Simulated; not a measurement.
# CaAuBi, a composed functional: a self-consistent calculation at fixed positions

Program: an electronic-structure code (development build), plane waves with its own PAW datasets. The cell is strained, with displaced atoms. It was generated, and needn't be a real material.

## Input

Lengths are in Å, energies in eV and positions fractional. Keys for the starting density, mixing and convergence are left out.

```yaml
crystal:
  lattice:
    - [-0.0156, 3.378515, 3.401612]
    - [3.425736, -0.016535, 3.402546]
    - [3.413103, 3.366817, -0.003902]
  atoms:
    - { symbol: Ca, position: [0.961587, 0.115996, 0.969859] }
    - { symbol: Au, position: [0.253855, 0.295988, 0.187479] }
    - { symbol: Bi, position: [0.503654, 0.493697, 0.507982] }
kpoints:
  mp_grid: { grid: [3, 3, 3], shift: [0, 0, 0] }
magnetization:
  spin_polarized: false
scf:
  occupations: { method: methfessel_paxton, width: 0.1823 }
hamiltonian:
  pseudopotentials: { kind: paw }
  xc:
    exchange: pbe
    correlation: pbe
    exx: [{ coeff: 0.293, omega: 1.08 }, { coeff: 0.056 }]
basis:
  ecutwfc: 420
```

## Result

The hybrid ran on the mesh above. Its free energy and density were then corrected to a 5×5×5 mesh, by adding the change that a PBE run showed between the two meshes.

- Free energy: -27370.2874 eV per cell, -9123.4291 eV per atom (its zero depends on the PAW datasets)
- Valence electrons: 44
- k-points at the start of the run: 14
- Spin: not polarised

Electrons near each atom are the smooth valence density's integral over a sphere (radii in Å: Ca 1.40, Au 1.40, Bi 1.40). The spheres may overlap, only waves up to 11 Å⁻¹ are summed, and the values aren't ionic charges.

| Atom | Electrons |
|---|---|
| Ca 1 | 8.56 |
| Au 2 | 18.01 |
| Bi 3 | 12.98 |

Long-wave Fourier components of the smooth valence density, as the integral over the cell of the density times exp(-iG·r), in electrons:

| h k l | d, Å | Re | Im |
|---|---|---|---|
| 0 1 0 | 3.942 | -9.05 | -18.6 |
| 1 0 0 | 3.941 | -3.87 | -12.4 |
| 0 0 1 | 3.923 | 2.03 | -11.4 |
| 1 1 1 | 3.917 | -4.74 | 12.5 |
| 0 1 1 | 3.427 | 1.36 | -4.66 |
| 1 1 0 | 3.404 | 2.07 | 1.25 |
| 1 0 1 | 3.381 | 2.42 | -2.74 |
| 1 -1 0 | 2.417 | 17.5 | 5.85 |
| 1 0 -1 | 2.416 | 19.0 | -3.40 |
| 1 2 1 | 2.414 | 17.4 | -5.81 |
| 0 1 -1 | 2.401 | 15.8 | -8.95 |
| 2 1 1 | 2.397 | 19.5 | -0.07 |
| 1 1 2 | 2.397 | 18.5 | 3.25 |
| 1 -1 -1 | 2.068 | -0.93 | 10.0 |

This state isn't known to be the ground state.
